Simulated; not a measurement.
# MnNi, PBEsol: a self-consistent calculation at fixed positions

Program: an electronic-structure code (development build), plane waves with its own PAW datasets. The cell is a known structure type with other elements put in, at an estimated volume, with no exact symmetry. It was generated, and needn't be a real material.

## Input

Lengths are in Å, energies in eV and positions fractional. Keys for the starting density, mixing and convergence are left out.

```yaml
crystal:
  lattice:
    - [2.57998514, -0.19126497, 0.00329311]
    - [-1.22632171, 2.38346196, 0.00903771]
    - [0.02445983, 0.02628376, 4.18507803]
  atoms:
    - { symbol: Mn, position: [0.343365859, 0.658849145, 0.244131653], spin: 4.25, spin_axis: [0.35389, -0.24694, 0.9021] }
    - { symbol: Ni, position: [0.666498254, 0.346218767, 0.766426237], spin: 1.89, spin_axis: [-0.3807, -0.70532, -0.59799] }
kpoints:
  mp_grid: { grid: [8, 8, 4], shift: [0.5, 0.0, 0.0] }
magnetization:
  noncollinear: true
  spin_orbit: false
scf:
  occupations: { method: fermi_dirac, width: 0.0261 }
hamiltonian:
  pseudopotentials: { kind: paw }
  xc: pbesol
basis:
  ecutwfc: 420
```

## Result

The moments were held by a constraint that the input above leaves out: spin_locking {"lock_directions": true}.

- Free energy: -9673.1123 eV per cell, -4836.5562 eV per atom (its zero depends on the PAW datasets)
- Energy extrapolated to zero smearing: -9673.1086 eV per cell
- Valence electrons: 33
- k-points at the start of the run: 128
- Spin: spinor wavefunctions
- Total spin moment of the cell: about (0.5, -0.3, 1.3) μB

Electrons near each atom are the smooth valence density's integral over a sphere (radii in Å: Mn 1.40, Ni 1.38). The spheres may overlap, only waves up to 11 Å⁻¹ are summed, and the values aren't ionic charges. The spin moments are the program's own, under a smooth weight round each atom that overlaps its neighbours', so an atom can show some of a neighbour's spin and they needn't add up to the total.

| Atom | Electrons | Spin moment (x, y, z), μB |
|---|---|---|
| Mn 1 | 14.68 | 0.47, -0.33, 1.19 |
| Ni 2 | 17.78 | 0.01, -0.01, 0.02 |

Long-wave Fourier components of the smooth valence density, as the integral over the cell of the density times exp(-iG·r), in electrons:

| h k l | d, Å | Re | Im |
|---|---|---|---|
| 0 0 1 | 4.185 | 2.05 | 3.11 |
| 1 -1 0 | 2.296 | -8.32 | -2.73 |
| 0 1 0 | 2.286 | -11.1 | -2.42 |
| 1 0 0 | 2.207 | -10.1 | 2.96 |
| 0 0 2 | 2.092 | -18.4 | 1.65 |
| 0 1 1 | 2.016 | 14.1 | -2.54 |
| 1 -1 1 | 2.013 | 15.7 | -2.19 |
| 1 -1 -1 | 2.012 | -16.8 | 0.74 |
| 0 1 -1 | 1.997 | -15.5 | 1.22 |
| 1 0 1 | 1.961 | -15.5 | -0.40 |
| 1 0 -1 | 1.942 | 14.0 | 1.78 |
| 0 1 2 | 1.552 | 9.19 | 1.23 |
| 1 -1 2 | 1.547 | 7.44 | 1.64 |
| 1 -1 -2 | 1.546 | 3.70 | 2.73 |
